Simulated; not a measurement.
# Ag2K4F8, PBE: a self-consistent calculation at fixed positions

Program: an electronic-structure code (development build), plane waves with its own PAW datasets. The cell is strained, with displaced atoms. It was generated, and needn't be a real material.

## Input

Lengths are in Å, energies in eV and positions fractional. Keys for the starting density, mixing and convergence are left out.

```yaml
crystal:
  lattice:
    - [6.453549, 0.000488, -0.146281]
    - [3.226276, -6.302668, 0.05028]
    - [0.152292, 0.125765, -6.065233]
  atoms:
    - { symbol: Ag, position: [0.501932, 0.007047, 0.507865] }
    - { symbol: Ag, position: [0.00762, 0.017499, 0.991418] }
    - { symbol: K, position: [0.130248, 0.696616, 0.460539] }
    - { symbol: K, position: [0.370335, 0.26429, 0.971816] }
    - { symbol: K, position: [0.867344, 0.289648, 0.492969] }
    - { symbol: K, position: [0.632841, 0.696551, 0.003827] }
    - { symbol: F, position: [0.66626, 0.67641, 0.441084] }
    - { symbol: F, position: [0.839948, 0.310276, 0.939225] }
    - { symbol: F, position: [0.343401, 0.323891, 0.60105] }
    - { symbol: F, position: [0.149059, 0.660278, 0.072371] }
    - { symbol: F, position: [0.285241, 0.928894, 0.754427] }
    - { symbol: F, position: [0.202675, 0.059372, 0.260846] }
    - { symbol: F, position: [0.725791, 0.077211, 0.266166] }
    - { symbol: F, position: [0.78205, 0.952689, 0.730579] }
kpoints:
  mp_grid: { grid: [3, 3, 3], shift: [0.0, 0.5, 0.5] }
magnetization:
  spin_polarized: false
scf:
  occupations: { method: fermi_dirac, width: 0.0688 }
  lower_state_search: "off"
hamiltonian:
  pseudopotentials: { kind: paw }
  xc: pbe
basis:
  ecutwfc: 420
```

## Result

- Free energy: -27804.8664 eV per cell, -1986.0619 eV per atom (its zero depends on the PAW datasets)
- Energy extrapolated to zero smearing: -27804.8136 eV per cell
- Valence electrons: 130
- k-points at the start of the run: 14
- Spin: not polarised

Electrons near each atom are the smooth valence density's integral over a sphere (radii in Å: Ag 1.40, K 1.40, F 0.96). The spheres may overlap, only waves up to 11 Å⁻¹ are summed, and the values aren't ionic charges.

| Atom | Electrons |
|---|---|
| Ag 1 | 18.02 |
| Ag 2 | 18.17 |
| K 3 | 7.88 |
| K 4 | 7.90 |
| K 5 | 7.90 |
| K 6 | 7.84 |
| F 7 | 6.67 |
| F 8 | 6.74 |
| F 9 | 6.70 |
| F 10 | 6.66 |
| F 11 | 6.68 |
| F 12 | 6.68 |
| F 13 | 6.66 |
| F 14 | 6.66 |

Long-wave Fourier components of the smooth valence density, as its integral over the cell times exp(-iG·r), in electrons:

| h k l | d, Å | Re | Im |
|---|---|---|---|
| 0 1 0 | 6.299 | 38.9 | -4.42 |
| 0 0 1 | 6.057 | -1.10 | 1.79 |
| 1 1 0 | 5.743 | 0.79 | -1.32 |
| 1 0 0 | 5.737 | 1.29 | 0.27 |
| 0 1 -1 | 4.457 | -3.83 | -4.30 |
| 1 0 1 | 4.298 | 26.0 | -6.90 |
| 0 1 1 | 4.280 | 1.82 | 0.36 |
| 1 1 1 | 4.218 | 26.4 | -6.78 |
| 1 1 -1 | 4.118 | 28.0 | -1.74 |
| 1 0 -1 | 4.044 | 23.5 | 1.57 |
| 1 2 0 | 3.521 | 2.11 | -4.26 |
| 1 -1 0 | 3.517 | -1.18 | 0.44 |
| 2 1 0 | 3.224 | 47.3 | -0.36 |
| 0 2 0 | 3.150 | 9.60 | -9.31 |

This state isn't known to be the ground state.
